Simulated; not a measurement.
# RbNbO3, a composed functional: a self-consistent calculation at fixed positions

Program: an electronic-structure code (development build), plane waves with its own PAW datasets. The cell matches entry 1568981 of the Crystallography Open Database, at 0.977 times its volume per atom.

## Input

Lengths are in Å, energies in eV and positions fractional. Keys for the starting density, mixing and convergence are left out.

```yaml
crystal:
  lattice:
    - [-3.961141, 0.0, 0.0]
    - [0.0, -2.888993, 2.909655]
    - [0.0, 2.888993, 2.909655]
  atoms:
    - { symbol: Rb, position: [0.0, 0.0, 0.0], spin: 0.0 }
    - { symbol: Nb, position: [0.5, 0.5206, 0.5206], spin: 1.0 }
    - { symbol: O, position: [0.0, 0.4644, 0.4644], spin: 0.0 }
    - { symbol: O, position: [0.5, 0.9632, 0.4906], spin: 0.0 }
    - { symbol: O, position: [0.5, 0.4906, 0.9632], spin: 0.0 }
kpoints:
  mp_grid: { grid: [3, 3, 3], shift: [0, 0, 0] }
magnetization:
  spin_polarized: true
scf:
  occupations: { method: cold, width: 0.1635 }
hamiltonian:
  pseudopotentials: { kind: paw }
  xc: { preset: r2scan0, exx: 0.195 }
basis:
  ecutwfc: 500
```

## Result

The hybrid ran on the mesh above. Its free energy and density were then corrected to a 5×5×5 mesh, by adding the change that an r2SCAN run showed between the two meshes.

- Free energy: -9551.0009 eV per cell, -1910.2002 eV per atom (its zero depends on the PAW datasets)
- Valence electrons: 40
- k-points at the start of the run: 8
- Spin: collinear, with every site's spin moment under 0.01 μB

Electrons near each atom are the smooth valence density's integral over a sphere (radii in Å: Rb 1.40, Nb 1.40, O 0.95). The spheres may overlap, only waves up to 11 Å⁻¹ are summed, and the values aren't ionic charges.

| Atom | Electrons |
|---|---|
| Rb 1 | 7.58 |
| Nb 2 | 12.12 |
| O 3 | 5.81 |
| O 4 | 5.83 |
| O 5 | 5.83 |

Long-wave Fourier components of the smooth valence density, as its integral over the cell times exp(-iG·r), in electrons:

| h k l | d, Å | Re | Im |
|---|---|---|---|
| 0 0 1 | 4.100 | -7.98 | 0.88 |
| 0 1 0 | 4.100 | -7.98 | 0.88 |
| 1 0 0 | 3.961 | -7.88 | 0.00 |
| 0 1 1 | 2.910 | 5.64 | -2.35 |
| 0 1 -1 | 2.889 | 5.96 | 0.00 |
| 1 0 1 | 2.849 | 5.84 | -2.58 |
| 1 0 -1 | 2.849 | 5.84 | 2.58 |
| 1 1 0 | 2.849 | 5.84 | -2.58 |
| 1 -1 0 | 2.849 | 5.84 | 2.58 |
| 1 1 1 | 2.345 | 8.54 | 5.06 |
| 1 -1 -1 | 2.345 | 8.54 | -5.06 |
| 1 1 -1 | 2.334 | 8.90 | 0.00 |
| 1 -1 1 | 2.334 | 8.90 | 0.00 |
| 0 0 2 | 2.050 | 14.6 | 2.23 |

This state isn't known to be the ground state.
